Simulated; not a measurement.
# RbK, r2SCAN: a self-consistent calculation at fixed positions

Program: an electronic-structure code (development build), plane waves with its own PAW datasets. The cell is a known structure type with other elements put in, at an estimated volume. It was generated, and needn't be a real material.

## Input

Lengths are in Å, energies in eV and positions fractional. Keys for the starting density, mixing and convergence are left out.

```yaml
crystal:
  lattice:
    - [0.0, 3.754987, 3.754987]
    - [3.754987, 0.0, 3.754987]
    - [3.754987, 3.754987, 0.0]
  atoms:
    - { symbol: Rb, position: [0.0, 0.0, 0.0] }
    - { symbol: K, position: [0.5, 0.5, 0.5] }
kpoints:
  mp_grid: { grid: [4, 4, 4], shift: [0.0, 0.0, 0.0] }
magnetization:
  spin_polarized: false
scf:
  occupations: { method: fermi_dirac, width: 0.0138 }
  lower_state_search: "off"
hamiltonian:
  pseudopotentials: { kind: paw }
  xc: r2scan
basis:
  ecutwfc: 500
```

## Result

- Free energy: -4819.7808 eV per cell, -2409.8904 eV per atom (its zero depends on the PAW datasets)
- Energy extrapolated to zero smearing: -4819.7785 eV per cell
- Valence electrons: 18
- k-points at the start of the run: 8
- Spin: not polarised

Electrons near each atom are the smooth valence density's integral over a sphere (radii in Å: Rb 1.40, K 1.40). The spheres may overlap, only waves up to 11 Å⁻¹ are summed, and the values aren't ionic charges.

| Atom | Electrons |
|---|---|
| Rb 1 | 7.47 |
| K 2 | 7.83 |

Long-wave Fourier components of the smooth valence density, as its integral over the cell times exp(-iG·r), in electrons:

| h k l | d, Å | Re | Im |
|---|---|---|---|
| 0 0 1 | 4.336 | -0.57 | 0.00 |
| 0 1 0 | 4.336 | -0.57 | 0.00 |
| 1 0 0 | 4.336 | -0.57 | 0.00 |
| 1 1 1 | 4.336 | -0.57 | 0.00 |
| 0 1 1 | 3.755 | 11.1 | 0.00 |
| 1 0 1 | 3.755 | 11.1 | 0.00 |
| 1 1 0 | 3.755 | 11.1 | 0.00 |
| 0 1 -1 | 2.655 | 7.99 | 0.00 |
| 1 0 -1 | 2.655 | 7.99 | 0.00 |
| 1 1 2 | 2.655 | 7.99 | 0.00 |
| 1 2 1 | 2.655 | 7.99 | 0.00 |
| 1 -1 0 | 2.655 | 7.99 | 0.00 |
| 2 1 1 | 2.655 | 7.99 | 0.00 |
| 0 1 2 | 2.264 | -1.07 | 0.00 |

This state isn't known to be the ground state.
